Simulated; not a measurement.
# I8, a composed functional: a self-consistent calculation at fixed positions

Program: an electronic-structure code (development build), plane waves with its own PAW datasets. The cell is a known structure type with other elements put in, at an estimated volume, with no exact symmetry. It was generated, and needn't be a real material.

## Input

Lengths are in Å, energies in eV and positions fractional. Keys for the starting density, mixing and convergence are left out.

```yaml
crystal:
  lattice:
    - [6.2253187, -0.07930202, 0.0003398]
    - [-2.90633312, 7.52668811, 4.54986188]
    - [1.00079652, -3.83063244, 4.54390151]
  atoms:
    - { symbol: I, position: [0.017503, 0.17586, 0.865138] }
    - { symbol: I, position: [0.982162, 0.824791, 0.21021] }
    - { symbol: I, position: [0.300256, 0.174872, 0.177606] }
    - { symbol: I, position: [0.765915, 0.883694, 0.83292] }
    - { symbol: I, position: [0.275187, 0.44243, 0.724846] }
    - { symbol: I, position: [0.710843, 0.543139, 0.240641] }
    - { symbol: I, position: [0.223657, 0.818056, 0.469407] }
    - { symbol: I, position: [0.737293, 0.176889, 0.510936] }
kpoints:
  mp_grid: { grid: [3, 2, 3], shift: [0.0, 0.5, 0.5] }
magnetization:
  spin_polarized: false
scf:
  occupations: { method: gaussian, width: 0.1741 }
  lower_state_search: "off"
hamiltonian:
  pseudopotentials: { kind: paw }
  xc: { exchange: b88, correlation: lyp }
basis:
  ecutwfc: 420
```

## Result

- Free energy: -60240.1773 eV per cell, -7530.0222 eV per atom (its zero depends on the PAW datasets)
- Energy extrapolated to zero smearing: -60240.1768 eV per cell
- Valence electrons: 136
- k-points at the start of the run: 9
- Spin: not polarised

Electrons near each atom are the smooth valence density's integral over a sphere (radii in Å: I 1.40). The spheres may overlap, only waves up to 11 Å⁻¹ are summed, and the values aren't ionic charges.

| Atom | Electrons |
|---|---|
| I 1 | 15.11 |
| I 2 | 15.26 |
| I 3 | 15.08 |
| I 4 | 15.19 |
| I 5 | 15.13 |
| I 6 | 15.09 |
| I 7 | 15.29 |
| I 8 | 15.08 |

Long-wave Fourier components of the smooth valence density, as its integral over the cell times exp(-iG·r), in electrons:

| h k l | d, Å | Re | Im |
|---|---|---|---|
| 0 1 0 | 8.661 | 16.6 | -4.79 |
| 0 0 1 | 5.865 | -3.56 | -5.39 |
| 1 0 0 | 5.848 | 20.9 | 0.64 |
| 1 -1 0 | 5.705 | 25.2 | -3.05 |
| 0 1 -1 | 5.241 | -10.9 | -6.49 |
| 1 -1 1 | 4.618 | -21.6 | 4.49 |
| 0 1 1 | 4.546 | 16.0 | -2.91 |
| 1 0 1 | 4.411 | 11.5 | 5.34 |
| 0 2 0 | 4.330 | -16.7 | 3.79 |
| 1 1 0 | 4.287 | 9.06 | 11.5 |
| 1 -2 0 | 4.121 | -26.6 | 2.84 |
| 1 0 -1 | 3.916 | 6.90 | 0.19 |
| 1 -2 1 | 3.806 | 28.9 | 11.6 |
| 0 2 -1 | 3.769 | 19.6 | -11.8 |

This state isn't known to be the ground state.
